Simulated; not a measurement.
# AuBa2H, BLYP: a self-consistent calculation at fixed positions

Program: an electronic-structure code (development build), plane waves with its own PAW datasets. The cell is a crystal's, with a point defect. It was generated, and needn't be a real material.

## Input

Lengths are in Å, energies in eV and positions fractional. Keys for the starting density, mixing and convergence are left out.

```yaml
crystal:
  lattice:
    - [4.198797, 0.047895, 0.04983]
    - [-2.05792, 3.634059, 0.024054]
    - [0.056896, -2.342727, 7.37836]
  atoms:
    - { symbol: Au, position: [0.489309, 0.994668, 0.507175] }
    - { symbol: Ba, position: [0.252224, 0.465219, 0.726911] }
    - { symbol: Ba, position: [0.758327, 0.571026, 0.289974] }
    - { symbol: H, position: [0.005983, 0.994046, 0.007848] }
kpoints:
  mp_grid: { grid: [5, 5, 3], shift: [0.5, 0.5, 0.0] }
magnetization:
  spin_polarized: false
scf:
  occupations: { method: cold, width: 0.0569 }
  lower_state_search: "off"
hamiltonian:
  pseudopotentials: { kind: paw }
  xc: blyp
basis:
  ecutwfc: 420
```

## Result

- Free energy: -25129.2349 eV per cell, -6282.3087 eV per atom (its zero depends on the PAW datasets)
- Energy extrapolated to zero smearing: -25129.2350 eV per cell
- Valence electrons: 40
- k-points at the start of the run: 38
- Spin: not polarised

Electrons near each atom are the smooth valence density's integral over a sphere (radii in Å: Au 1.40, Ba 1.40, H 0.66). The spheres may overlap, only waves up to 11 Å⁻¹ are summed, and the values aren't ionic charges.

| Atom | Electrons |
|---|---|
| Au 1 | 18.15 |
| Ba 2 | 7.49 |
| Ba 3 | 7.50 |
| H 4 | 0.59 |

Long-wave Fourier components of the smooth valence density, as the integral over the cell of the density times exp(-iG·r), in electrons:

| h k l | d, Å | Re | Im |
|---|---|---|---|
| 0 0 1 | 7.408 | -19.7 | 0.91 |
| 0 0 2 | 3.704 | 5.88 | -0.40 |
| 1 0 0 | 3.646 | -12.4 | -0.96 |
| 0 1 -1 | 3.593 | -13.7 | -0.91 |
| 1 -1 0 | 3.555 | -9.74 | -0.30 |
| 0 1 0 | 3.500 | 5.91 | 1.42 |
| 1 0 -1 | 3.456 | 5.48 | 1.31 |
| 1 -1 1 | 3.437 | 5.50 | -0.50 |
| 1 0 1 | 3.113 | 20.1 | -0.42 |
| 0 1 -2 | 3.018 | 19.4 | 1.52 |
| 1 -1 -1 | 3.015 | 18.6 | 1.71 |
| 0 1 1 | 2.860 | -7.29 | -0.40 |
| 1 -1 2 | 2.809 | -9.77 | 0.48 |
| 1 0 -2 | 2.788 | -7.86 | -1.51 |

This state isn't known to be the ground state.
